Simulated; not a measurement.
# AlPO4, a composed functional: a self-consistent calculation at fixed positions

Program: an electronic-structure code (development build), plane waves with its own PAW datasets. The cell matches entry 1010142 of the Crystallography Open Database, at 1.003 times its volume per atom.

## Input

Lengths are in Å, energies in eV and positions fractional. Keys for the starting density, mixing and convergence are left out.

```yaml
crystal:
  lattice:
    - [-2.427405, 2.427405, 3.303273]
    - [2.427405, -2.427405, 3.303273]
    - [2.427405, 2.427405, -3.303273]
  atoms:
    - { symbol: Al, position: [0.0, 0.0, 0.0] }
    - { symbol: P, position: [0.25, 0.75, 0.5] }
    - { symbol: O, position: [0.368, 0.3899, 0.4979] }
    - { symbol: O, position: [0.6101, 0.108, 0.9781] }
    - { symbol: O, position: [0.892, 0.8701, 0.5021] }
    - { symbol: O, position: [0.1299, 0.632, 0.0219] }
kpoints:
  mp_grid: { grid: [5, 5, 5], shift: [0.0, 0.0, 0.0] }
magnetization:
  spin_polarized: false
scf:
  occupations: { method: fermi_dirac, width: 0.0108 }
  lower_state_search: "off"
hamiltonian:
  pseudopotentials: { kind: paw }
  xc: { exchange: r2scan, correlation: pbe }
basis:
  ecutwfc: 500
```

## Result

- Free energy: -3574.3691 eV per cell, -595.7282 eV per atom (its zero depends on the PAW datasets)
- Energy extrapolated to zero smearing: -3574.3691 eV per cell
- Valence electrons: 32
- k-points at the start of the run: 21
- Spin: not polarised

Electrons near each atom are the smooth valence density's integral over a sphere (radii in Å: Al 1.40, P 1.39, O 0.95). The spheres may overlap, only waves up to 11 Å⁻¹ are summed, and the values aren't ionic charges.

| Atom | Electrons |
|---|---|
| Al 1 | 2.88 |
| P 2 | 5.54 |
| O 3 | 5.65 |
| O 4 | 5.65 |
| O 5 | 5.65 |
| O 6 | 5.65 |

Long-wave Fourier components of the smooth valence density, as its integral over the cell times exp(-iG·r), in electrons:

| h k l | d, Å | Re | Im |
|---|---|---|---|
| 0 1 0 | 3.912 | 0.90 | 3.30 |
| 0 1 -1 | 3.912 | 0.90 | -3.30 |
| 1 0 0 | 3.912 | 0.90 | -3.30 |
| 1 0 -1 | 3.912 | 0.90 | 3.30 |
| 1 -1 0 | 3.433 | -1.27 | 0.00 |
| 0 0 1 | 3.433 | -1.27 | 0.00 |
| 1 1 -1 | 3.303 | -2.40 | 0.00 |
| 1 -1 1 | 2.427 | -14.1 | 0.00 |
| 1 -1 -1 | 2.427 | -14.1 | 0.00 |
| 0 2 -1 | 2.380 | 0.85 | -14.7 |
| 1 1 0 | 2.380 | 0.85 | 14.7 |
| 2 0 -1 | 2.380 | 0.85 | -14.7 |
| 1 1 -2 | 2.380 | 0.85 | 14.7 |
| 1 -2 0 | 2.063 | -1.50 | -0.02 |

This state isn't known to be the ground state.
